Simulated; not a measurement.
# Pb3, a composed functional: a self-consistent calculation at fixed positions

Program: an electronic-structure code (development build), plane waves with its own PAW datasets. The cell is a crystal's, with a point defect. It was generated, and needn't be a real material.

## Input

Lengths are in Å, energies in eV and positions fractional. Keys for the starting density, mixing and convergence are left out.

```yaml
crystal:
  lattice:
    - [4.953471, -0.000995, 0.034772]
    - [-0.000995, 4.748943, 0.047411]
    - [0.034772, 0.047411, 4.758942]
  atoms:
    - { symbol: Pb, position: [0.001877, 0.520789, 0.496356] }
    - { symbol: Pb, position: [0.489937, 0.012303, 0.510743] }
    - { symbol: Pb, position: [0.516802, 0.542593, 0.017809] }
kpoints:
  mp_grid: { grid: [2, 3, 3], shift: [0, 0, 0] }
magnetization:
  spin_polarized: false
scf:
  occupations: { method: fermi_dirac, width: 0.0178 }
hamiltonian:
  pseudopotentials: { kind: paw }
  xc: { preset: r2scan0, exx: 0.059 }
basis:
  ecutwfc: 500
```

## Result

The hybrid ran on the mesh above. Its free energy and density were then corrected to a 4×4×4 mesh, by adding the change that an r2SCAN run showed between the two meshes.

- Free energy: -35760.3714 eV per cell, -11920.1238 eV per atom (its zero depends on the PAW datasets)
- Valence electrons: 42
- k-points at the start of the run: 10
- Spin: not polarised

Electrons near each atom are the smooth valence density's integral over a sphere (radii in Å: Pb 1.40). The spheres may overlap, only waves up to 11 Å⁻¹ are summed, and the values aren't ionic charges.

| Atom | Electrons |
|---|---|
| Pb 1 | 11.93 |
| Pb 2 | 11.95 |
| Pb 3 | 11.96 |

Long-wave Fourier components of the smooth valence density, as its integral over the cell times exp(-iG·r), in electrons:

| h k l | d, Å | Re | Im |
|---|---|---|---|
| 1 0 0 | 4.953 | -10.7 | 0.33 |
| 0 0 1 | 4.758 | -10.6 | -0.71 |
| 0 1 0 | 4.748 | -10.1 | 3.34 |
| 1 0 1 | 3.456 | -8.30 | 1.71 |
| 1 -1 0 | 3.429 | -8.39 | -0.82 |
| 1 1 0 | 3.427 | -8.92 | -1.77 |
| 1 0 -1 | 3.407 | -8.46 | 1.33 |
| 0 1 1 | 3.395 | -7.72 | 3.41 |
| 0 1 -1 | 3.328 | -8.20 | 0.09 |
| 1 1 1 | 2.813 | 20.0 | -4.64 |
| 1 -1 -1 | 2.788 | 20.2 | 3.94 |
| 1 -1 1 | 2.776 | 20.4 | 1.81 |
| 1 1 -1 | 2.749 | 20.0 | -2.51 |
| 2 0 0 | 2.477 | 17.6 | -0.64 |

This state isn't known to be the ground state.
